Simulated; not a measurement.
# OsLiNi2, a composed functional: a self-consistent calculation at fixed positions

Program: an electronic-structure code (development build), plane waves with its own PAW datasets. The cell is a known structure type with other elements put in, at an estimated volume. It was generated, and needn't be a real material.

## Input

Lengths are in Å, energies in eV and positions fractional. Keys for the starting density, mixing and convergence are left out.

```yaml
crystal:
  lattice:
    - [3.124112, 0.0, 0.0]
    - [-1.562056, 2.705563, 0.0]
    - [-1.562056, 0.901854, 4.930997]
  atoms:
    - { symbol: Os, position: [0.0, 0.0, 0.0] }
    - { symbol: Li, position: [0.5, 0.5, 0.5] }
    - { symbol: Ni, position: [0.25, 0.75, 0.75] }
    - { symbol: Ni, position: [0.75, 0.25, 0.25] }
kpoints:
  mp_grid: { grid: [7, 7, 4], shift: [0.0, 0.0, 0.5] }
magnetization:
  spin_polarized: false
scf:
  occupations: { method: gaussian, width: 0.0314 }
  lower_state_search: "off"
hamiltonian:
  pseudopotentials: { kind: paw }
  xc:
    exchange: { pbe: { weight: 1.0, kappa: 0.658, mu: 0.2771 } }
    correlation: pbesol
basis:
  ecutwfc: 420
```

## Result

- Free energy: -23404.0017 eV per cell, -5851.0004 eV per atom (its zero depends on the PAW datasets)
- Energy extrapolated to zero smearing: -23404.0003 eV per cell
- Valence electrons: 55
- k-points at the start of the run: 56
- Spin: not polarised

Electrons near each atom are the smooth valence density's integral over a sphere (radii in Å: Os 1.40, Li 1.40, Ni 1.38). The spheres may overlap, only waves up to 11 Å⁻¹ are summed, and the values aren't ionic charges.

| Atom | Electrons |
|---|---|
| Os 1 | 15.87 |
| Li 2 | 4.08 |
| Ni 3 | 18.85 |
| Ni 4 | 18.85 |

Long-wave Fourier components of the smooth valence density, as its integral over the cell times exp(-iG·r), in electrons:

| h k l | d, Å | Re | Im |
|---|---|---|---|
| 0 0 1 | 4.931 | 10.4 | 0.00 |
| 1 0 0 | 2.661 | 6.18 | 0.00 |
| 0 1 0 | 2.661 | 6.18 | 0.00 |
| 1 -1 -1 | 2.661 | 6.18 | 0.00 |
| 0 1 1 | 2.541 | -15.7 | 0.00 |
| 1 0 -1 | 2.541 | -15.7 | 0.00 |
| 1 -1 0 | 2.541 | -15.7 | 0.00 |
| 0 0 2 | 2.466 | -15.6 | 0.00 |
| 1 0 1 | 2.184 | 29.9 | 0.00 |
| 1 -1 -2 | 2.184 | 29.9 | 0.00 |
| 0 1 -1 | 2.184 | 29.9 | 0.00 |
| 0 1 2 | 1.997 | 3.52 | 0.00 |
| 1 0 -2 | 1.997 | 3.52 | 0.00 |
| 1 -1 1 | 1.997 | 3.52 | 0.00 |

This state isn't known to be the ground state.
